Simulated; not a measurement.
# K2Cl2O4, HSE06: a self-consistent calculation at fixed positions

Program: an electronic-structure code (development build), plane waves with its own PAW datasets. The cell is strained, with displaced atoms. It was generated, and needn't be a real material.

## Input

Lengths are in Å, energies in eV and positions fractional. Keys for the starting density, mixing and convergence are left out.

```yaml
crystal:
  lattice:
    - [3.088723, 3.359978, 0.06911]
    - [2.906573, -3.184543, -0.054485]
    - [-0.017555, -0.142885, -7.314588]
  atoms:
    - { symbol: K, position: [0.0155, 0.998028, 0.010255] }
    - { symbol: K, position: [0.999214, 0.971891, 0.46651] }
    - { symbol: Cl, position: [0.4827, 0.575286, 0.740116] }
    - { symbol: Cl, position: [0.536439, 0.46233, 0.258008] }
    - { symbol: O, position: [0.198604, 0.477267, 0.741821] }
    - { symbol: O, position: [0.865496, 0.551208, 0.243347] }
    - { symbol: O, position: [0.48018, 0.107642, 0.239356] }
    - { symbol: O, position: [0.565433, 0.877459, 0.753368] }
kpoints:
  mp_grid: { grid: [2, 3, 2], shift: [0, 0, 0] }
magnetization:
  spin_polarized: false
scf:
  occupations: { method: gaussian, width: 0.0493 }
hamiltonian:
  pseudopotentials: { kind: paw }
  xc: hse06
basis:
  ecutwfc: 420
```

## Result

The hybrid ran on the mesh above. Its free energy and density were then corrected to a 4×4×3 mesh, by adding the change that a PBE run showed between the two meshes.

- Free energy: -7498.0249 eV per cell, -937.2531 eV per atom (its zero depends on the PAW datasets)
- Valence electrons: 56
- k-points at the start of the run: 8
- Spin: not polarised

Electrons near each atom are the smooth valence density's integral over a sphere (radii in Å: K 1.40, Cl 1.28, O 0.95). The spheres may overlap, only waves up to 11 Å⁻¹ are summed, and the values aren't ionic charges.

| Atom | Electrons |
|---|---|
| K 1 | 7.84 |
| K 2 | 7.85 |
| Cl 3 | 9.80 |
| Cl 4 | 7.69 |
| O 5 | 6.26 |
| O 6 | 5.89 |
| O 7 | 5.85 |
| O 8 | 6.26 |

Long-wave Fourier components of the smooth valence density, as its integral over the cell times exp(-iG·r), in electrons:

| h k l | d, Å | Re | Im |
|---|---|---|---|
| 0 0 1 | 7.311 | -0.06 | -2.04 |
| 1 0 0 | 4.545 | -1.47 | 0.49 |
| 0 1 0 | 4.294 | 1.59 | 3.49 |
| 1 0 -1 | 3.911 | -6.99 | 3.02 |
| 1 0 1 | 3.811 | 7.34 | -3.45 |
| 0 1 1 | 3.740 | -5.70 | -3.00 |
| 0 1 -1 | 3.666 | 7.80 | 0.85 |
| 0 0 2 | 3.655 | -16.7 | 0.17 |
| 1 -1 0 | 3.266 | 9.46 | 0.06 |
| 1 -1 -1 | 3.026 | 18.8 | -1.12 |
| 1 1 0 | 2.994 | 2.40 | 1.89 |
| 1 -1 1 | 2.941 | -19.3 | 0.57 |
| 1 0 -2 | 2.890 | 19.7 | -2.62 |
| 0 1 2 | 2.815 | 15.8 | 0.92 |

This state isn't known to be the ground state.
